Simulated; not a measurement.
# H14Al14Sr7, a composed functional: a self-consistent calculation at fixed positions

Program: an electronic-structure code (development build), plane waves with its own PAW datasets. The cell is a slab in vacuum. It was generated, and needn't be a real material.

## Input

Lengths are in Å, energies in eV and positions fractional. Keys for the starting density, mixing and convergence are left out.

```yaml
crystal:
  lattice:
    - [4.699205, 0.0, 0.0]
    - [-0.059409, -4.556959, 0.0]
    - [0.0, 0.0, 37.671332]
  atoms:
    - { symbol: H, position: [0.74361, 0.132841, 0.089288] }
    - { symbol: H, position: [0.256011, 0.185572, 0.199637] }
    - { symbol: H, position: [0.76207, 0.24078, 0.305547] }
    - { symbol: H, position: [0.267933, 0.260203, 0.41352] }
    - { symbol: H, position: [0.776016, 0.310156, 0.520437] }
    - { symbol: H, position: [0.276023, 0.346644, 0.631067] }
    - { symbol: H, position: [0.769208, 0.390051, 0.737686] }
    - { symbol: H, position: [0.749315, 0.917238, 0.018133] }
    - { symbol: H, position: [0.237002, 0.964954, 0.12621] }
    - { symbol: H, position: [0.768106, 0.015611, 0.234861] }
    - { symbol: H, position: [0.267639, 0.055893, 0.341401] }
    - { symbol: H, position: [0.766921, 0.083808, 0.450751] }
    - { symbol: H, position: [0.282871, 0.124623, 0.558717] }
    - { symbol: H, position: [0.77615, 0.164714, 0.667469] }
    - { symbol: Al, position: [0.757073, 0.48921, 0.090351] }
    - { symbol: Al, position: [0.27227, 0.550849, 0.200899] }
    - { symbol: Al, position: [0.759225, 0.582494, 0.306464] }
    - { symbol: Al, position: [0.269436, 0.616715, 0.415395] }
    - { symbol: Al, position: [0.765, 0.651656, 0.522331] }
    - { symbol: Al, position: [0.270758, 0.721177, 0.630119] }
    - { symbol: Al, position: [0.765671, 0.755214, 0.737032] }
    - { symbol: Al, position: [0.735274, 0.545813, 0.01689] }
    - { symbol: Al, position: [0.269831, 0.595773, 0.122222] }
    - { symbol: Al, position: [0.758881, 0.63213, 0.234781] }
    - { symbol: Al, position: [0.27261, 0.693452, 0.342379] }
    - { symbol: Al, position: [0.761403, 0.718392, 0.451452] }
    - { symbol: Al, position: [0.270749, 0.752536, 0.560149] }
    - { symbol: Al, position: [0.769895, 0.804144, 0.665579] }
    - { symbol: Sr, position: [0.255226, 0.020932, 0.053178] }
    - { symbol: Sr, position: [0.75995, 0.073014, 0.161747] }
    - { symbol: Sr, position: [0.268482, 0.110518, 0.271055] }
    - { symbol: Sr, position: [0.766708, 0.147462, 0.378511] }
    - { symbol: Sr, position: [0.27556, 0.193493, 0.485551] }
    - { symbol: Sr, position: [0.766212, 0.254112, 0.592698] }
    - { symbol: Sr, position: [0.265497, 0.273376, 0.701665] }
kpoints:
  mp_grid: { grid: [4, 4, 1], shift: [0.5, 0.5, 0.0] }
magnetization:
  spin_polarized: false
scf:
  occupations: { method: fermi_dirac }
  lower_state_search: "off"
hamiltonian:
  pseudopotentials: { kind: paw }
  xc: { exchange: { rpbe: 0.8, rpw86: 0.2 }, correlation: lyp }
basis:
  ecutwfc: 420
```

## Result

- Free energy: -32723.5183 eV per cell, -934.9577 eV per atom (its zero depends on the PAW datasets)
- Energy extrapolated to zero smearing: -32723.3997 eV per cell
- Valence electrons: 126
- k-points at the start of the run: 8
- Spin: not polarised

Electrons near each atom are the smooth valence density's integral over a sphere (radii in Å: H 0.66, Al 1.40, Sr 1.40). The spheres may overlap, only waves up to 11 Å⁻¹ are summed, and the values aren't ionic charges.

| Atom | Electrons |
|---|---|
| H 1 | 0.72 |
| H 2 | 0.71 |
| H 3 | 0.74 |
| H 4 | 0.72 |
| H 5 | 0.74 |
| H 6 | 0.70 |
| H 7 | 0.70 |
| H 8 | 0.69 |
| H 9 | 0.70 |
| H 10 | 0.69 |
| H 11 | 0.71 |
| H 12 | 0.71 |
| H 13 | 0.70 |
| H 14 | 0.71 |
| Al 15 | 2.23 |
| Al 16 | 2.15 |
| Al 17 | 2.27 |
| Al 18 | 2.20 |
| Al 19 | 2.27 |
| Al 20 | 2.17 |
| Al 21 | 1.95 |
| Al 22 | 1.91 |
| Al 23 | 2.13 |
| Al 24 | 2.15 |
| Al 25 | 2.18 |
| Al 26 | 2.19 |
| Al 27 | 2.16 |
| Al 28 | 2.20 |
| Sr 29 | 7.98 |
| Sr 30 | 7.98 |
| Sr 31 | 8.00 |
| Sr 32 | 7.99 |
| Sr 33 | 7.99 |
| Sr 34 | 8.00 |
| Sr 35 | 7.98 |

Long-wave Fourier components of the smooth valence density, as its integral over the cell times exp(-iG·r), in electrons:

| h k l | d, Å | Re | Im |
|---|---|---|---|
| 0 0 1 | 37.671 | -26.7 | -25.4 |
| 0 0 2 | 18.836 | -0.59 | -26.2 |
| 0 0 3 | 12.557 | 9.26 | -9.82 |
| 0 0 4 | 9.418 | 1.35 | -0.43 |
| 0 0 5 | 7.534 | -5.98 | -5.07 |
| 0 0 6 | 6.279 | -1.46 | -9.96 |
| 0 0 7 | 5.382 | 5.74 | -6.27 |
| 0 0 8 | 4.709 | 1.18 | 0.06 |
| 1 0 0 | 4.699 | -1.36 | -1.71 |
| 1 0 1 | 4.663 | 1.51 | -0.82 |
| 1 0 -1 | 4.663 | -0.86 | -1.59 |
| 1 0 2 | 4.559 | -0.04 | 0.04 |
| 1 0 -2 | 4.559 | -0.63 | 0.24 |
| 0 1 0 | 4.557 | 16.8 | -25.0 |

This state isn't known to be the ground state.
